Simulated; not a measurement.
# Mn2W2O8, r2SCAN: a self-consistent calculation at fixed positions

Program: an electronic-structure code (development build), plane waves with its own PAW datasets. The cell is disordered. It was generated, and needn't be a real material.

## Input

Lengths are in Å, energies in eV and positions fractional. Keys for the starting density, mixing and convergence are left out.

```yaml
crystal:
  lattice:
    - [5.320082, -0.484316, -0.389915]
    - [-0.104924, 5.613547, -0.420134]
    - [-0.641834, 1.178358, 5.259149]
  atoms:
    - { symbol: Mn, position: [0.268713, 0.447673, 0.87034] }
    - { symbol: Mn, position: [0.885373, 0.617033, 0.093904] }
    - { symbol: W, position: [0.985635, 0.098164, 0.295231] }
    - { symbol: W, position: [0.49677, 0.832636, 0.487587] }
    - { symbol: O, position: [0.315945, 0.448376, 0.31223] }
    - { symbol: O, position: [0.556305, 0.2708, 0.23286] }
    - { symbol: O, position: [0.57258, 0.10014, 0.967309] }
    - { symbol: O, position: [0.130565, 0.035335, 0.796711] }
    - { symbol: O, position: [0.869764, 0.427054, 0.512483] }
    - { symbol: O, position: [0.553516, 0.388002, 0.610227] }
    - { symbol: O, position: [0.943614, 0.706222, 0.668394] }
    - { symbol: O, position: [0.837612, 0.294093, 0.847401] }
kpoints:
  mp_grid: { grid: [4, 3, 4], shift: [0.0, 0.0, 0.5] }
magnetization:
  spin_polarized: false
scf:
  occupations: { method: fermi_dirac }
  lower_state_search: "off"
hamiltonian:
  pseudopotentials: { kind: paw }
  xc: r2scan
basis:
  ecutwfc: 500
```

## Result

- Free energy: -33109.9370 eV per cell, -2759.1614 eV per atom (its zero depends on the PAW datasets)
- Energy extrapolated to zero smearing: -33109.6737 eV per cell
- Valence electrons: 106
- k-points at the start of the run: 24
- Spin: not polarised

Electrons near each atom are the smooth valence density's integral over a sphere (radii in Å: Mn 1.40, W 1.40, O 0.95). The spheres may overlap, only waves up to 11 Å⁻¹ are summed, and the values aren't ionic charges.

| Atom | Electrons |
|---|---|
| Mn 1 | 13.83 |
| Mn 2 | 13.82 |
| W 3 | 11.66 |
| W 4 | 11.62 |
| O 5 | 5.43 |
| O 6 | 5.38 |
| O 7 | 5.31 |
| O 8 | 5.31 |
| O 9 | 5.38 |
| O 10 | 5.36 |
| O 11 | 5.38 |
| O 12 | 5.38 |

Long-wave Fourier components of the smooth valence density, as the integral over the cell of the density times exp(-iG·r), in electrons:

| h k l | d, Å | Re | Im |
|---|---|---|---|
| 0 1 0 | 5.554 | -15.5 | -9.58 |
| 0 0 1 | 5.265 | 2.06 | -0.16 |
| 1 0 0 | 5.225 | 6.40 | 3.85 |
| 1 0 -1 | 4.135 | 1.37 | -0.02 |
| 0 1 1 | 4.092 | -7.47 | -11.7 |
| 1 -1 0 | 3.957 | 1.00 | -1.82 |
| 1 1 0 | 3.670 | -4.09 | 5.94 |
| 1 -1 -1 | 3.605 | 0.33 | -3.91 |
| 0 1 -1 | 3.597 | -6.88 | -0.70 |
| 1 0 1 | 3.392 | 15.7 | -3.01 |
| 1 1 -1 | 3.088 | -7.10 | 14.9 |
| 1 1 1 | 2.939 | -10.0 | 15.4 |
| 1 -1 1 | 2.852 | -1.52 | -7.04 |
| 0 2 0 | 2.777 | 8.11 | 1.10 |

This state isn't known to be the ground state. Spin polarisation was switched off, and a magnetic state may lie much lower.
